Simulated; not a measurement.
# Pd12B4, a composed functional: a self-consistent calculation at fixed positions

Program: an electronic-structure code (development build), plane waves with its own PAW datasets. The cell matches entry 1511295 of the Crystallography Open Database, at 1.037 times its volume per atom.

## Input

Lengths are in Å, energies in eV and positions fractional. Keys for the starting density, mixing and convergence are left out.

```yaml
crystal:
  lattice:
    - [5.52741708, 0.0, 0.0]
    - [0.0, 7.65266147, 0.0]
    - [0.0, 0.0, 4.90130312]
  atoms:
    - { symbol: Pd, position: [0.0384, 0.25, 0.8456] }
    - { symbol: Pd, position: [0.4616, 0.75, 0.3456] }
    - { symbol: Pd, position: [0.5384, 0.25, 0.6544] }
    - { symbol: Pd, position: [0.9616, 0.75, 0.1544] }
    - { symbol: B, position: [0.884, 0.25, 0.433] }
    - { symbol: B, position: [0.616, 0.75, 0.933] }
    - { symbol: B, position: [0.384, 0.25, 0.067] }
    - { symbol: B, position: [0.116, 0.75, 0.567] }
    - { symbol: Pd, position: [0.18, 0.0695, 0.3284] }
    - { symbol: Pd, position: [0.32, 0.9305, 0.8284] }
    - { symbol: Pd, position: [0.68, 0.4305, 0.1716] }
    - { symbol: Pd, position: [0.82, 0.5695, 0.6716] }
    - { symbol: Pd, position: [0.82, 0.9305, 0.6716] }
    - { symbol: Pd, position: [0.68, 0.0695, 0.1716] }
    - { symbol: Pd, position: [0.32, 0.5695, 0.8284] }
    - { symbol: Pd, position: [0.18, 0.4305, 0.3284] }
kpoints:
  mp_grid: { grid: [3, 3, 4], shift: [0.0, 0.5, 0.0] }
magnetization:
  spin_polarized: false
scf:
  occupations: { method: fermi_dirac }
  lower_state_search: "off"
hamiltonian:
  pseudopotentials: { kind: paw }
  xc: { exchange: { slater: 0.3, rpw86: 0.7 }, correlation: pbe }
basis:
  ecutwfc: 420
```

## Result

- Free energy: -84026.3572 eV per cell, -5251.6473 eV per atom (its zero depends on the PAW datasets)
- Energy extrapolated to zero smearing: -84026.2418 eV per cell
- Valence electrons: 228
- k-points at the start of the run: 12
- Spin: not polarised

Electrons near each atom are the smooth valence density's integral over a sphere (radii in Å: Pd 1.40, B 1.15). The spheres may overlap, only waves up to 11 Å⁻¹ are summed, and the values aren't ionic charges.

| Atom | Electrons |
|---|---|
| Pd 1 | 17.42 |
| Pd 2 | 17.42 |
| Pd 3 | 17.42 |
| Pd 4 | 17.42 |
| B 5 | 2.92 |
| B 6 | 2.92 |
| B 7 | 2.92 |
| B 8 | 2.92 |
| Pd 9 | 17.46 |
| Pd 10 | 17.46 |
| Pd 11 | 17.46 |
| Pd 12 | 17.46 |
| Pd 13 | 17.46 |
| Pd 14 | 17.46 |
| Pd 15 | 17.46 |
| Pd 16 | 17.46 |

Long-wave Fourier components of the smooth valence density, as its integral over the cell times exp(-iG·r), in electrons:

| h k l | d, Å | Re | Im |
|---|---|---|---|
| 0 1 1 | 4.127 | 1.36 | 0.00 |
| 0 1 -1 | 4.127 | -1.36 | 0.00 |
| 0 2 0 | 3.826 | 8.22 | 0.00 |
| 1 0 1 | 3.667 | 3.18 | 0.00 |
| 1 0 -1 | 3.667 | 3.18 | 0.00 |
| 1 1 1 | 3.307 | 7.71 | 0.00 |
| 1 1 -1 | 3.307 | 7.71 | 0.00 |
| 1 -1 1 | 3.307 | -7.71 | 0.00 |
| 1 -1 -1 | 3.307 | -7.71 | 0.00 |
| 2 0 0 | 2.764 | -16.3 | 0.00 |
| 1 2 1 | 2.648 | -30.6 | 0.00 |
| 1 2 -1 | 2.648 | -30.6 | 0.00 |
| 1 -2 1 | 2.648 | -30.6 | 0.00 |
| 1 -2 -1 | 2.648 | -30.6 | 0.00 |

This state isn't known to be the ground state.
